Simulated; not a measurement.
# K2F2Br2O, RPBE with spin-orbit coupling: a self-consistent calculation at fixed positions

Program: an electronic-structure code (development build), plane waves with its own PAW datasets. The cell is a crystal's, with a point defect. It was generated, and needn't be a real material.

## Input

Lengths are in Å, energies in eV and positions fractional. Keys for the starting density, mixing and convergence are left out.

```yaml
crystal:
  lattice:
    - [4.306782, -0.037312, -0.000155]
    - [-0.037312, 4.298292, 0.015054]
    - [-0.000273, 0.02654, 7.64596]
  atoms:
    - { symbol: K, position: [0.286962, 0.260637, 0.194758] }
    - { symbol: K, position: [0.752085, 0.759761, 0.764999] }
    - { symbol: F, position: [0.261157, 0.766001, 0.013323] }
    - { symbol: F, position: [0.774575, 0.23496, 0.997596] }
    - { symbol: Br, position: [0.270021, 0.263583, 0.629745] }
    - { symbol: Br, position: [0.754, 0.747934, 0.362583] }
    - { symbol: O, position: [0.249145, 0.663553, 0.478993] }
kpoints:
  mp_grid: { grid: [4, 4, 3], shift: [0.5, 0.5, 0.0] }
magnetization:
  noncollinear: true
  spin_orbit: true
scf:
  occupations: { method: methfessel_paxton, width: 0.0158 }
hamiltonian:
  pseudopotentials: { kind: paw_fr }
  xc: rpbe
basis:
  ecutwfc: 420
```

## Result

- Free energy: -10852.9499 eV per cell, -1550.4214 eV per atom (its zero depends on the PAW datasets)
- Energy extrapolated to zero smearing: -10852.9497 eV per cell
- Valence electrons: 52
- k-points at the start of the run: 24
- Spin: spinor wavefunctions, with every site's spin moment under 0.01 μB

Electrons near each atom are the smooth valence density's integral over a sphere (radii in Å: K 1.40, F 0.96, Br 1.40, O 0.95). The spheres may overlap, only waves up to 11 Å⁻¹ are summed, and the values aren't ionic charges.

| Atom | Electrons |
|---|---|
| K 1 | 7.90 |
| K 2 | 7.86 |
| F 3 | 6.60 |
| F 4 | 6.60 |
| Br 5 | 5.99 |
| Br 6 | 5.90 |
| O 7 | 5.35 |

Long-wave Fourier components of the smooth valence density, as its integral over the cell times exp(-iG·r), in electrons:

| h k l | d, Å | Re | Im |
|---|---|---|---|
| 0 0 1 | 7.646 | 3.56 | -1.03 |
| 1 0 0 | 4.306 | -1.30 | -4.85 |
| 0 1 0 | 4.298 | -1.92 | 4.30 |
| 0 0 2 | 3.823 | 5.60 | -2.38 |
| 0 1 1 | 3.758 | -0.97 | -4.69 |
| 1 0 1 | 3.752 | -6.71 | 4.42 |
| 1 0 -1 | 3.752 | 7.31 | 2.39 |
| 0 1 -1 | 3.735 | 8.51 | -6.28 |
| 1 -1 0 | 3.069 | 1.35 | 2.65 |
| 1 1 0 | 3.016 | -0.81 | 3.52 |
| 0 1 2 | 2.866 | -9.68 | 1.91 |
| 1 0 2 | 2.859 | -7.60 | -4.18 |
| 1 0 -2 | 2.859 | 10.2 | -6.55 |
| 1 -1 -1 | 2.853 | -7.56 | -2.09 |

A later search on this cell and these settings reached a state 6.1 meV per atom lower, so the state above isn't the ground state.
